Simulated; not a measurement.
# Sn4F8, r2SCAN: a self-consistent calculation at fixed positions

Program: an electronic-structure code (development build), plane waves with its own PAW datasets. The cell is a known structure type with other elements put in, then strained and with its atoms displaced. It was generated, and needn't be a real material.

## Input

Lengths are in Å, energies in eV and positions fractional. Keys for the starting density, mixing and convergence are left out.

```yaml
crystal:
  lattice:
    - [6.15913, 0.033687, -0.019639]
    - [0.020395, 3.711774, -0.021373]
    - [-0.023332, -0.041941, 7.273053]
  atoms:
    - { symbol: Sn, position: [0.272323, 0.277311, 0.113124] }
    - { symbol: Sn, position: [0.254602, 0.724139, 0.605512] }
    - { symbol: Sn, position: [0.762208, 0.154318, 0.379447] }
    - { symbol: Sn, position: [0.770215, 0.753612, 0.88591] }
    - { symbol: F, position: [0.847901, 0.231468, 0.060428] }
    - { symbol: F, position: [0.620117, 0.742198, 0.540821] }
    - { symbol: F, position: [0.375745, 0.284741, 0.487631] }
    - { symbol: F, position: [0.122774, 0.672249, 0.939372] }
    - { symbol: F, position: [0.488355, 0.325115, 0.870954] }
    - { symbol: F, position: [0.032079, 0.788728, 0.341058] }
    - { symbol: F, position: [0.969454, 0.257463, 0.635891] }
    - { symbol: F, position: [0.543879, 0.698691, 0.146496] }
kpoints:
  mp_grid: { grid: [3, 5, 3], shift: [0.5, 0.5, 0.5] }
magnetization:
  spin_polarized: false
scf:
  occupations: { method: fermi_dirac, width: 0.0593 }
  lower_state_search: "off"
hamiltonian:
  pseudopotentials: { kind: paw }
  xc: r2scan
basis:
  ecutwfc: 500
```

## Result

- Free energy: -30635.6411 eV per cell, -2552.9701 eV per atom (its zero depends on the PAW datasets)
- Energy extrapolated to zero smearing: -30635.6411 eV per cell
- Valence electrons: 112
- k-points at the start of the run: 23
- Spin: not polarised

Electrons near each atom are the smooth valence density's integral over a sphere (radii in Å: Sn 1.40, F 0.96). The spheres may overlap, only waves up to 11 Å⁻¹ are summed, and the values aren't ionic charges.

| Atom | Electrons |
|---|---|
| Sn 1 | 12.01 |
| Sn 2 | 12.18 |
| Sn 3 | 12.11 |
| Sn 4 | 12.02 |
| F 5 | 6.76 |
| F 6 | 6.77 |
| F 7 | 6.81 |
| F 8 | 6.77 |
| F 9 | 6.74 |
| F 10 | 6.74 |
| F 11 | 6.72 |
| F 12 | 6.73 |

Long-wave Fourier components of the smooth valence density, as its integral over the cell times exp(-iG·r), in electrons:

| h k l | d, Å | Re | Im |
|---|---|---|---|
| 0 0 1 | 7.273 | -0.17 | -0.64 |
| 1 0 0 | 6.159 | -0.56 | 1.99 |
| 1 0 -1 | 4.715 | -1.34 | 1.85 |
| 1 0 1 | 4.685 | 2.49 | 2.62 |
| 0 1 0 | 3.711 | -4.68 | 1.22 |
| 0 0 2 | 3.636 | 19.6 | -2.04 |
| 0 1 -1 | 3.321 | 3.40 | 4.66 |
| 0 1 1 | 3.291 | -17.8 | -7.59 |
| 1 1 0 | 3.194 | 4.93 | 11.3 |
| 1 -1 0 | 3.164 | 6.16 | 8.66 |
| 1 0 -2 | 3.140 | 17.1 | -5.83 |
| 1 0 2 | 3.123 | -24.2 | 2.31 |
| 2 0 0 | 3.079 | -13.2 | 3.43 |
| 1 1 -1 | 2.939 | -12.4 | 3.98 |

This state isn't known to be the ground state.
